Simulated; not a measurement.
# Ag2Ga2Se4, a composed functional: a self-consistent calculation at fixed positions

Program: an electronic-structure code (development build), plane waves with its own PAW datasets. The cell is a known structure type with other elements put in, at an estimated volume. It was generated, and needn't be a real material.

## Input

Lengths are in Å, energies in eV and positions fractional. Keys for the starting density, mixing and convergence are left out.

```yaml
crystal:
  lattice:
    - [0.0, 5.963791, 0.0]
    - [5.963791, 0.0, 0.0]
    - [2.981896, 2.981896, -5.335178]
  atoms:
    - { symbol: Ag, position: [0.0, 0.0, 0.0] }
    - { symbol: Ag, position: [0.75, 0.25, 0.5] }
    - { symbol: Ga, position: [0.5, 0.5, 0.0] }
    - { symbol: Ga, position: [0.25, 0.75, 0.5] }
    - { symbol: Se, position: [0.375, 0.429, 0.75] }
    - { symbol: Se, position: [0.571, 0.125, 0.25] }
    - { symbol: Se, position: [0.875, 0.821, 0.75] }
    - { symbol: Se, position: [0.179, 0.625, 0.25] }
kpoints:
  mp_grid: { grid: [2, 2, 2], shift: [0, 0, 0] }
magnetization:
  spin_polarized: false
scf:
  occupations: { method: fermi_dirac }
hamiltonian:
  pseudopotentials: { kind: paw }
  xc: { preset: r2scan0, exx: 0.078 }
basis:
  ecutwfc: 500
```

## Result

The hybrid ran on the mesh above. Its free energy and density were then corrected to a 4×4×4 mesh, by adding the change that an r2SCAN run showed between the two meshes.

- Free energy: -44703.0198 eV per cell, -5587.8775 eV per atom (its zero depends on the PAW datasets)
- Valence electrons: 128
- k-points at the start of the run: 4
- Spin: not polarised

Electrons near each atom are the smooth valence density's integral over a sphere (radii in Å: Ag 1.40, Ga 1.40, Se 1.40). The spheres may overlap, only waves up to 11 Å⁻¹ are summed, and the values aren't ionic charges.

| Atom | Electrons |
|---|---|
| Ag 1 | 18.00 |
| Ag 2 | 18.00 |
| Ga 3 | 12.39 |
| Ga 4 | 12.39 |
| Se 5 | 15.22 |
| Se 6 | 15.22 |
| Se 7 | 15.22 |
| Se 8 | 15.22 |

Long-wave Fourier components of the smooth valence density, as its integral over the cell times exp(-iG·r), in electrons:

| h k l | d, Å | Re | Im |
|---|---|---|---|
| 0 1 0 | 5.206 | -1.30 | 1.30 |
| 1 0 0 | 5.206 | -1.30 | -1.30 |
| 0 1 1 | 5.206 | -1.30 | -1.30 |
| 1 0 1 | 5.206 | -1.30 | 1.30 |
| 1 1 0 | 3.308 | 45.9 | 43.7 |
| 1 1 2 | 3.308 | 45.9 | -43.7 |
| 1 -1 1 | 3.308 | 45.9 | 43.7 |
| 1 -1 -1 | 3.308 | 45.9 | -43.7 |
| 0 1 -1 | 3.055 | 9.01 | 9.01 |
| 1 0 -1 | 3.055 | 9.01 | -9.01 |
| 0 1 2 | 3.055 | 9.01 | -9.01 |
| 1 0 2 | 3.055 | 9.01 | 9.01 |
| 0 2 1 | 2.982 | 4.65 | 0.00 |
| 2 0 1 | 2.982 | 4.65 | 0.00 |

This state isn't known to be the ground state.
